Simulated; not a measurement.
# Re2Ga2Si2, a composed functional: a self-consistent calculation at fixed positions

Program: an electronic-structure code (development build), plane waves with its own PAW datasets. The cell matches entry 4345680 of the Crystallography Open Database, at 1.000 times its volume per atom.

## Input

Lengths are in Å, energies in eV and positions fractional. Keys for the starting density, mixing and convergence are left out.

```yaml
crystal:
  lattice:
    - [3.194637, 0.0, 0.0]
    - [0.0, 3.194637, 0.0]
    - [0.0, 0.0, 8.055101]
  atoms:
    - { symbol: Re, position: [0.75, 0.75, 0.73063] }
    - { symbol: Re, position: [0.25, 0.25, 0.26937] }
    - { symbol: Ga, position: [0.25, 0.25, 0.9146] }
    - { symbol: Ga, position: [0.75, 0.75, 0.0854] }
    - { symbol: Si, position: [0.75, 0.75, 0.4152] }
    - { symbol: Si, position: [0.25, 0.25, 0.5848] }
kpoints:
  mp_grid: { grid: [4, 4, 1], shift: [0, 0, 0] }
magnetization:
  spin_polarized: false
scf:
  occupations: { method: gaussian, width: 0.12 }
hamiltonian:
  pseudopotentials: { kind: paw }
  xc:
    exchange: pbe
    correlation: pbe
    exx: { coeff: 0.125, omega: 0.293 }
basis:
  ecutwfc: 420
```

## Result

The hybrid ran on the mesh above. Its free energy and density were then corrected to a 6×6×3 mesh, by adding the change that a PBE run showed between the two meshes.

- Free energy: -30577.8037 eV per cell, -5096.3006 eV per atom (its zero depends on the PAW datasets)
- Valence electrons: 64
- k-points at the start of the run: 6
- Spin: not polarised

Electrons near each atom are the smooth valence density's integral over a sphere (radii in Å: Re 1.40, Ga 1.40, Si 1.40). The spheres may overlap, only waves up to 11 Å⁻¹ are summed, and the values aren't ionic charges.

| Atom | Electrons |
|---|---|
| Re 1 | 13.93 |
| Re 2 | 13.93 |
| Ga 3 | 12.43 |
| Ga 4 | 12.43 |
| Si 5 | 3.96 |
| Si 6 | 3.96 |

Long-wave Fourier components of the smooth valence density, as its integral over the cell times exp(-iG·r), in electrons:

| h k l | d, Å | Re | Im |
|---|---|---|---|
| 0 0 1 | 8.055 | 11.9 | 0.00 |
| 0 0 2 | 4.028 | -8.72 | 0.00 |
| 0 1 1 | 2.970 | -5.95 | 0.00 |
| 0 1 -1 | 2.970 | 5.95 | 0.00 |
| 1 0 1 | 2.970 | -5.95 | 0.00 |
| 1 0 -1 | 2.970 | 5.95 | 0.00 |
| 0 0 3 | 2.685 | 4.64 | 0.00 |
| 0 1 2 | 2.503 | 16.6 | 0.00 |
| 0 1 -2 | 2.503 | -16.6 | 0.00 |
| 1 0 2 | 2.503 | 16.6 | 0.00 |
| 1 0 -2 | 2.503 | -16.6 | 0.00 |
| 1 1 0 | 2.259 | -27.0 | 0.00 |
| 1 -1 0 | 2.259 | 27.0 | 0.00 |
| 1 1 1 | 2.175 | -11.1 | 0.00 |

This state isn't known to be the ground state.
